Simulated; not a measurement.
# GeBa2N4, r2SCAN: a self-consistent calculation at fixed positions

Program: an electronic-structure code (development build), plane waves with its own PAW datasets. The cell is a slab in vacuum. It was generated, and needn't be a real material.

## Input

Lengths are in Å, energies in eV and positions fractional. Keys for the starting density, mixing and convergence are left out.

```yaml
crystal:
  lattice:
    - [3.944612, 0.0, 0.0]
    - [-0.223217, 4.146648, 0.0]
    - [0.0, 0.0, 18.54548]
  atoms:
    - { symbol: Ge, position: [0.22748, 0.199319, 0.177804] }
    - { symbol: Ba, position: [0.744055, 0.680613, 0.286065] }
    - { symbol: Ba, position: [0.731982, 0.755504, 0.074805] }
    - { symbol: "N", position: [0.215005, 0.738183, 0.183445] }
    - { symbol: "N", position: [0.742482, 0.195926, 0.187772] }
    - { symbol: "N", position: [0.246005, 0.249988, 0.057801] }
    - { symbol: "N", position: [0.188291, 0.222026, 0.292137] }
kpoints:
  mp_grid: { grid: [5, 4, 1], shift: [0.5, 0.5, 0.0] }
magnetization:
  spin_polarized: false
scf:
  occupations: { method: cold, width: 0.0468 }
  lower_state_search: "off"
hamiltonian:
  pseudopotentials: { kind: paw }
  xc: r2scan
basis:
  ecutwfc: 500
```

## Result

- Free energy: -17767.4478 eV per cell, -2538.2068 eV per atom (its zero depends on the PAW datasets)
- Energy extrapolated to zero smearing: -17767.4476 eV per cell
- Valence electrons: 54
- k-points at the start of the run: 10
- Spin: not polarised

Electrons near each atom are the smooth valence density's integral over a sphere (radii in Å: Ge 1.40, Ba 1.40, N 1.02). The spheres may overlap, only waves up to 11 Å⁻¹ are summed, and the values aren't ionic charges.

| Atom | Electrons |
|---|---|
| Ge 1 | 13.61 |
| Ba 2 | 7.44 |
| Ba 3 | 7.42 |
| N 4 | 4.74 |
| N 5 | 4.75 |
| N 6 | 4.50 |
| N 7 | 4.53 |

Long-wave Fourier components of the smooth valence density, as its integral over the cell times exp(-iG·r), in electrons:

| h k l | d, Å | Re | Im |
|---|---|---|---|
| 0 0 1 | 18.546 | 19.8 | -41.9 |
| 0 0 2 | 9.273 | -18.2 | -21.6 |
| 0 0 3 | 6.182 | -9.47 | 3.43 |
| 0 0 4 | 4.636 | 1.40 | 0.93 |
| 0 1 0 | 4.147 | 3.17 | -8.35 |
| 0 1 1 | 4.047 | -5.15 | -6.25 |
| 0 1 -1 | 4.047 | 9.84 | -0.89 |
| 1 0 0 | 3.939 | 3.13 | -8.43 |
| 1 0 1 | 3.853 | -7.23 | -7.34 |
| 1 0 -1 | 3.853 | 7.54 | -1.17 |
| 0 1 2 | 3.785 | -7.65 | 1.37 |
| 0 1 -2 | 3.785 | 4.78 | 9.38 |
| 0 0 5 | 3.709 | 2.58 | -0.06 |
| 1 0 2 | 3.625 | -9.95 | 4.23 |

This state isn't known to be the ground state.
